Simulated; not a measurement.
# BaS, PBE: a self-consistent calculation at fixed positions

Program: an electronic-structure code (development build), plane waves with its own PAW datasets. The cell is a known structure type with other elements put in, at an estimated volume. It was generated, and needn't be a real material.

## Input

Lengths are in Å, energies in eV and positions fractional. Keys for the starting density, mixing and convergence are left out.

```yaml
crystal:
  lattice:
    - [0.0, 3.248961, 3.248961]
    - [3.248961, 0.0, 3.248961]
    - [3.248961, 3.248961, 0.0]
  atoms:
    - { symbol: Ba, position: [0.0, 0.0, 0.0] }
    - { symbol: S, position: [0.5, 0.5, 0.5] }
kpoints:
  mp_grid: { grid: [5, 5, 5], shift: [0.0, 0.0, 0.0] }
magnetization:
  spin_polarized: false
scf:
  occupations: { method: fermi_dirac }
  lower_state_search: "off"
hamiltonian:
  pseudopotentials: { kind: paw }
  xc: pbe
basis:
  ecutwfc: 420
```

## Result

- Free energy: -6855.8548 eV per cell, -3427.9274 eV per atom (its zero depends on the PAW datasets)
- Energy extrapolated to zero smearing: -6855.8548 eV per cell
- Valence electrons: 16
- k-points at the start of the run: 10
- Spin: not polarised

Electrons near each atom are the smooth valence density's integral over a sphere (radii in Å: Ba 1.40, S 1.32). The spheres may overlap, only waves up to 11 Å⁻¹ are summed, and the values aren't ionic charges.

| Atom | Electrons |
|---|---|
| Ba 1 | 7.34 |
| S 2 | 5.29 |

Long-wave Fourier components of the smooth valence density, as its integral over the cell times exp(-iG·r), in electrons:

| h k l | d, Å | Re | Im |
|---|---|---|---|
| 0 0 1 | 3.752 | 1.08 | 0.00 |
| 0 1 0 | 3.752 | 1.08 | 0.00 |
| 1 0 0 | 3.752 | 1.08 | 0.00 |
| 1 1 1 | 3.752 | 1.08 | 0.00 |
| 0 1 1 | 3.249 | 7.05 | 0.00 |
| 1 0 1 | 3.249 | 7.05 | 0.00 |
| 1 1 0 | 3.249 | 7.05 | 0.00 |
| 0 1 -1 | 2.297 | 3.09 | 0.00 |
| 1 0 -1 | 2.297 | 3.09 | 0.00 |
| 1 1 2 | 2.297 | 3.09 | 0.00 |
| 1 2 1 | 2.297 | 3.09 | 0.00 |
| 1 -1 0 | 2.297 | 3.09 | 0.00 |
| 2 1 1 | 2.297 | 3.09 | 0.00 |
| 0 1 2 | 1.959 | 0.24 | 0.00 |

This state isn't known to be the ground state.
